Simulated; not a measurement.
# Ho2Te6, r2SCAN: a self-consistent calculation at fixed positions

Program: an electronic-structure code (development build), plane waves with its own PAW datasets. The cell matches entry 4110939 of the Crystallography Open Database, at 0.968 times its volume per atom.

## Input

Lengths are in Å, energies in eV and positions fractional. Keys for the starting density, mixing and convergence are left out.

```yaml
crystal:
  lattice:
    - [2.12013679, 12.51643443, 0.0]
    - [2.12013679, -12.51643443, 0.0]
    - [0.0, 0.0, -4.24235107]
  atoms:
    - { symbol: Ho, position: [0.17008, 0.82992, 0.75], spin: 4.0 }
    - { symbol: Ho, position: [0.82992, 0.17008, 0.25], spin: -4.0 }
    - { symbol: Te, position: [0.29455, 0.70545, 0.75] }
    - { symbol: Te, position: [0.70545, 0.29455, 0.25] }
    - { symbol: Te, position: [0.42818, 0.57182, 0.25] }
    - { symbol: Te, position: [0.57182, 0.42818, 0.75] }
    - { symbol: Te, position: [0.07172, 0.92828, 0.25] }
    - { symbol: Te, position: [0.92828, 0.07172, 0.75] }
kpoints:
  mp_grid: { grid: [4, 4, 4], shift: [0.0, 0.0, 0.5] }
magnetization:
  spin_polarized: true
scf:
  occupations: { method: gaussian, width: 0.0861 }
hamiltonian:
  pseudopotentials: { kind: paw }
  xc: r2scan
basis:
  ecutwfc: 500
```

## Result

- Free energy: -64640.9025 eV per cell, -8080.1128 eV per atom (its zero depends on the PAW datasets)
- Energy extrapolated to zero smearing: -64640.9001 eV per cell
- Valence electrons: 138
- k-points at the start of the run: 32 (the crystal's symmetry wasn't imposed)
- Spin: collinear
- Total spin moment of the cell: about 0.0 μB

Electrons near each atom are the smooth valence density's integral over a sphere (radii in Å: Ho 1.40, Te 1.40). The spheres may overlap, only waves up to 11 Å⁻¹ are summed, and the values aren't ionic charges. The spin moments are the program's own, from other spheres that don't overlap.

| Atom | Electrons | Spin moment, μB |
|---|---|---|
| Ho 1 | 18.74 | 3.90 |
| Ho 2 | 18.74 | -3.90 |
| Te 3 | 14.27 | 0.00 |
| Te 4 | 14.27 | 0.00 |
| Te 5 | 14.10 | 0.04 |
| Te 6 | 14.10 | -0.04 |
| Te 7 | 14.10 | -0.03 |
| Te 8 | 14.10 | 0.03 |

Long-wave Fourier components of the smooth valence density, as its integral over the cell times exp(-iG·r), in electrons:

| h k l | d, Å | Re | Im |
|---|---|---|---|
| 1 -1 0 | 12.516 | -9.72 | 0.00 |
| 2 -2 0 | 6.258 | -16.2 | 0.00 |
| 0 1 0 | 4.181 | 8.90 | 0.00 |
| 1 0 0 | 4.181 | 8.90 | 0.00 |
| 3 -3 0 | 4.172 | -8.03 | 0.00 |
| 1 -1 1 | 4.018 | 14.3 | 0.00 |
| 1 -1 -1 | 4.018 | -14.3 | 0.00 |
| 1 -2 0 | 3.780 | -13.8 | 0.00 |
| 2 -1 0 | 3.780 | -13.8 | 0.00 |
| 2 -2 1 | 3.512 | -7.46 | 0.00 |
| 2 -2 -1 | 3.512 | 7.46 | 0.00 |
| 2 -3 0 | 3.236 | -3.23 | 0.00 |
| 3 -2 0 | 3.236 | -3.23 | 0.00 |
| 4 -4 0 | 3.129 | -64.0 | 0.00 |

This state isn't known to be the ground state. An open f shell has many self-consistent states, and a run often ends in a higher one.
